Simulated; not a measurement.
# Be2O2, PBEsol: a self-consistent calculation at fixed positions

Program: an electronic-structure code (development build), plane waves with its own PAW datasets. The cell matches entry 9014346 of the Crystallography Open Database, at 1.037 times its volume per atom.

## Input

Lengths are in Å, energies in eV and positions fractional. Keys for the starting density, mixing and convergence are left out.

```yaml
crystal:
  lattice:
    - [2.73103352, 0.0, 0.0]
    - [-1.36551676, 2.36514811, 0.0]
    - [0.0, 0.0, 4.43070539]
  atoms:
    - { symbol: Be, position: [0.33333, 0.66667, 0.0] }
    - { symbol: Be, position: [0.66666, 0.33333, 0.5] }
    - { symbol: O, position: [0.33333, 0.66667, 0.3782] }
    - { symbol: O, position: [0.66666, 0.33333, 0.8782] }
kpoints:
  mp_grid: { grid: [7, 7, 4], shift: [0.0, 0.0, 0.5] }
magnetization:
  spin_polarized: false
scf:
  occupations: { method: fermi_dirac }
  lower_state_search: "off"
hamiltonian:
  pseudopotentials: { kind: paw }
  xc: pbesol
basis:
  ecutwfc: 420
```

## Result

- Free energy: -1308.4947 eV per cell, -327.1237 eV per atom (its zero depends on the PAW datasets)
- Energy extrapolated to zero smearing: -1308.4947 eV per cell
- Valence electrons: 16
- k-points at the start of the run: 16
- Spin: not polarised

Electrons near each atom are the smooth valence density's integral over a sphere (radii in Å: Be 1.31, O 0.95). The spheres may overlap, only waves up to 11 Å⁻¹ are summed, and the values aren't ionic charges.

| Atom | Electrons |
|---|---|
| Be 1 | 4.15 |
| Be 2 | 4.15 |
| O 3 | 5.89 |
| O 4 | 5.89 |

Long-wave Fourier components of the smooth valence density, as its integral over the cell times exp(-iG·r), in electrons:

| h k l | d, Å | Re | Im |
|---|---|---|---|
| 0 1 0 | 2.365 | -4.01 | 0.00 |
| 1 0 0 | 2.365 | -4.01 | 0.00 |
| 1 -1 0 | 2.365 | -4.01 | 0.00 |
| 0 0 2 | 2.215 | 0.65 | 7.01 |
| 0 1 1 | 2.087 | 3.90 | -3.83 |
| 0 1 -1 | 2.087 | -3.90 | -3.83 |
| 1 0 1 | 2.087 | -3.90 | 3.83 |
| 1 0 -1 | 2.087 | 3.90 | 3.83 |
| 1 -1 1 | 2.087 | 3.90 | -3.83 |
| 1 -1 -1 | 2.087 | -3.90 | -3.83 |
| 0 1 2 | 1.617 | -0.09 | -2.11 |
| 0 1 -2 | 1.617 | -0.09 | 2.11 |
| 1 0 2 | 1.617 | -0.09 | -2.11 |
| 1 0 -2 | 1.617 | -0.09 | 2.11 |

This state isn't known to be the ground state.
